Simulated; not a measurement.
# Ba8, PBE: a self-consistent calculation at fixed positions

Program: an electronic-structure code (development build), plane waves with its own PAW datasets. The cell is a slab in vacuum. It was generated, and needn't be a real material.

## Input

Lengths are in Å, energies in eV and positions fractional. Keys for the starting density, mixing and convergence are left out.

```yaml
crystal:
  lattice:
    - [3.966402, 0.0, 0.0]
    - [2.051399, -3.247152, 0.0]
    - [0.0, 0.0, 32.308462]
  atoms:
    - { symbol: Ba, position: [0.976955, 0.08184, 0.143082] }
    - { symbol: Ba, position: [0.025766, 0.921648, 0.532536] }
    - { symbol: Ba, position: [0.029065, 0.933505, 0.349345] }
    - { symbol: Ba, position: [0.030899, 0.830229, 0.72774] }
    - { symbol: Ba, position: [0.407118, 0.300752, 0.060431] }
    - { symbol: Ba, position: [0.321756, 0.327558, 0.435291] }
    - { symbol: Ba, position: [0.730379, 0.731732, 0.242593] }
    - { symbol: Ba, position: [0.717089, 0.484742, 0.642981] }
kpoints:
  mp_grid: { grid: [5, 6, 1], shift: [0.0, 0.5, 0.0] }
magnetization:
  spin_polarized: false
scf:
  occupations: { method: fermi_dirac }
  lower_state_search: "off"
hamiltonian:
  pseudopotentials: { kind: paw }
  xc: pbe
basis:
  ecutwfc: 420
```

## Result

- Free energy: -47592.2725 eV per cell, -5949.0341 eV per atom (its zero depends on the PAW datasets)
- Energy extrapolated to zero smearing: -47592.0673 eV per cell
- Valence electrons: 80
- k-points at the start of the run: 15
- Spin: not polarised

Electrons near each atom are the smooth valence density's integral over a sphere (radii in Å: Ba 1.40). The spheres may overlap, only waves up to 11 Å⁻¹ are summed, and the values aren't ionic charges.

| Atom | Electrons |
|---|---|
| Ba 1 | 7.51 |
| Ba 2 | 7.43 |
| Ba 3 | 7.48 |
| Ba 4 | 7.47 |
| Ba 5 | 7.48 |
| Ba 6 | 7.49 |
| Ba 7 | 7.44 |
| Ba 8 | 7.48 |

Long-wave Fourier components of the smooth valence density, as its integral over the cell times exp(-iG·r), in electrons:

| h k l | d, Å | Re | Im |
|---|---|---|---|
| 0 0 1 | 32.309 | -16.3 | -13.7 |
| 0 0 2 | 16.154 | -3.76 | -16.6 |
| 0 0 3 | 10.770 | 4.34 | -13.5 |
| 0 0 4 | 8.077 | -0.87 | 2.28 |
| 0 0 5 | 6.462 | -6.51 | -1.55 |
| 0 0 6 | 5.385 | -4.33 | -7.49 |
| 0 0 7 | 4.615 | -2.99 | 1.77 |
| 0 0 8 | 4.039 | 4.18 | -2.78 |
| 0 0 9 | 3.590 | 0.82 | 1.59 |
| 1 1 0 | 3.417 | 8.11 | 6.34 |
| 1 1 1 | 3.398 | -2.66 | 3.22 |
| 1 1 -1 | 3.398 | -4.91 | -3.60 |
| 1 0 0 | 3.353 | 9.36 | 0.58 |
| 1 1 2 | 3.343 | -4.31 | 1.12 |

This state isn't known to be the ground state.
